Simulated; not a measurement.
# I6Cs2Pt, r2SCAN: a self-consistent calculation at fixed positions

Program: an electronic-structure code (development build), plane waves with its own PAW datasets. The cell is a slab in vacuum. It was generated, and needn't be a real material.

## Input

Lengths are in Å, energies in eV and positions fractional. Keys for the starting density, mixing and convergence are left out.

```yaml
crystal:
  lattice:
    - [7.854177, 0.0, 0.0]
    - [3.958821, 6.584083, 0.0]
    - [0.0, 0.0, 16.287403]
  atoms:
    - { symbol: I, position: [0.32274, 0.338095, 0.106225] }
    - { symbol: I, position: [0.986343, 0.034379, 0.28953] }
    - { symbol: I, position: [0.998471, 0.496883, 0.288094] }
    - { symbol: I, position: [0.329771, 0.845853, 0.100094] }
    - { symbol: I, position: [0.47137, 0.031003, 0.288313] }
    - { symbol: I, position: [0.846415, 0.324976, 0.102825] }
    - { symbol: Cs, position: [0.49956, 0.51289, 0.294606] }
    - { symbol: Cs, position: [0.829558, 0.839569, 0.095088] }
    - { symbol: Pt, position: [0.168639, 0.170706, 0.193689] }
kpoints:
  mp_grid: { grid: [3, 3, 1], shift: [0.0, 0.0, 0.0] }
magnetization:
  spin_polarized: false
scf:
  occupations: { method: fermi_dirac }
  lower_state_search: "off"
hamiltonian:
  pseudopotentials: { kind: paw }
  xc: r2scan
basis:
  ecutwfc: 500
```

## Result

- Free energy: -69084.4699 eV per cell, -7676.0522 eV per atom (its zero depends on the PAW datasets)
- Energy extrapolated to zero smearing: -69084.4686 eV per cell
- Valence electrons: 138
- k-points at the start of the run: 5
- Spin: not polarised

Electrons near each atom are the smooth valence density's integral over a sphere (radii in Å: I 1.40, Cs 1.40, Pt 1.40). The spheres may overlap, only waves up to 11 Å⁻¹ are summed, and the values aren't ionic charges.

| Atom | Electrons |
|---|---|
| I 1 | 15.15 |
| I 2 | 15.13 |
| I 3 | 15.13 |
| I 4 | 15.13 |
| I 5 | 15.17 |
| I 6 | 15.14 |
| Cs 7 | 6.69 |
| Cs 8 | 6.69 |
| Pt 9 | 17.14 |

Long-wave Fourier components of the smooth valence density, as its integral over the cell times exp(-iG·r), in electrons:

| h k l | d, Å | Re | Im |
|---|---|---|---|
| 0 0 1 | 16.287 | 38.7 | -108 |
| 0 0 2 | 8.144 | -45.1 | -37.1 |
| 1 1 0 | 6.760 | -14.4 | -24.4 |
| 1 0 0 | 6.731 | 14.3 | -23.7 |
| 0 1 0 | 6.584 | 12.7 | -28.0 |
| 1 1 1 | 6.243 | -18.8 | 4.13 |
| 1 1 -1 | 6.243 | 20.5 | -25.0 |
| 1 0 1 | 6.221 | -20.1 | -24.9 |
| 1 0 -1 | 6.221 | 18.6 | 3.16 |
| 0 1 1 | 6.104 | -24.8 | -21.8 |
| 0 1 -1 | 6.104 | 23.0 | 3.15 |
| 0 0 3 | 5.429 | 2.94 | -2.37 |
| 1 1 2 | 5.201 | 0.24 | 8.54 |
| 1 1 -2 | 5.201 | 28.7 | 9.55 |

This state isn't known to be the ground state.
